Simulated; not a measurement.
# In2Te4Li2, r2SCAN: a self-consistent calculation at fixed positions

Program: an electronic-structure code (development build), plane waves with its own PAW datasets. The cell is a known structure type with other elements put in, at an estimated volume, with no exact symmetry. It was generated, and needn't be a real material.

## Input

Lengths are in Å, energies in eV and positions fractional. Keys for the starting density, mixing and convergence are left out.

```yaml
crystal:
  lattice:
    - [-4.0458507, 4.00885286, 3.48907495]
    - [4.03768335, -4.03509454, 3.50991337]
    - [4.06879542, 4.05803927, -3.5193298]
  atoms:
    - { symbol: In, position: [0.764142, 0.274511, 0.498426] }
    - { symbol: In, position: [0.237289, 0.750206, 0.508495] }
    - { symbol: Te, position: [0.673318, 0.175508, 0.826891] }
    - { symbol: Te, position: [0.166549, 0.317034, 0.496149] }
    - { symbol: Te, position: [0.325567, 0.82817, 0.155747] }
    - { symbol: Te, position: [0.83715, 0.686153, 0.526842] }
    - { symbol: Li, position: [0.256959, 0.253292, 0.002304] }
    - { symbol: Li, position: [0.727274, 0.734639, 0.997882] }
kpoints:
  mp_grid: { grid: [4, 4, 3], shift: [0.5, 0.5, 0.5] }
magnetization:
  spin_polarized: false
scf:
  occupations: { method: fermi_dirac }
  lower_state_search: "off"
hamiltonian:
  pseudopotentials: { kind: paw }
  xc: r2scan
basis:
  ecutwfc: 500
```

## Result

- Free energy: -39616.7163 eV per cell, -4952.0895 eV per atom (its zero depends on the PAW datasets)
- Energy extrapolated to zero smearing: -39616.7163 eV per cell
- Valence electrons: 96
- k-points at the start of the run: 24
- Spin: not polarised

Electrons near each atom are the smooth valence density's integral over a sphere (radii in Å: In 1.40, Te 1.40, Li 1.40). The spheres may overlap, only waves up to 11 Å⁻¹ are summed, and the values aren't ionic charges.

| Atom | Electrons |
|---|---|
| In 1 | 11.77 |
| In 2 | 11.68 |
| Te 3 | 14.28 |
| Te 4 | 14.27 |
| Te 5 | 14.22 |
| Te 6 | 14.35 |
| Li 7 | 2.20 |
| Li 8 | 2.20 |

Long-wave Fourier components of the smooth valence density, as the integral over the cell of the density times exp(-iG·r), in electrons:

| h k l | d, Å | Re | Im |
|---|---|---|---|
| 0 0 1 | 5.734 | -30.0 | 3.17 |
| 1 -1 0 | 5.702 | -28.2 | -1.94 |
| 0 1 -1 | 5.306 | 1.00 | 1.61 |
| 1 0 -1 | 5.304 | -0.10 | -1.45 |
| 0 1 0 | 5.292 | -0.23 | 0.07 |
| 1 0 0 | 5.267 | 2.67 | -0.24 |
| 1 -1 -1 | 4.053 | -4.81 | 1.18 |
| 1 -1 1 | 4.033 | -1.09 | 1.02 |
| 1 1 -1 | 3.499 | 22.5 | 0.41 |
| 1 0 -2 | 3.229 | 28.8 | -1.11 |
| 0 1 -2 | 3.225 | -33.5 | 0.97 |
| 0 1 1 | 3.215 | 26.6 | 0.25 |
| 1 -2 0 | 3.212 | -27.8 | -0.26 |
| 1 -2 1 | 3.211 | 28.6 | -0.64 |

This state isn't known to be the ground state.
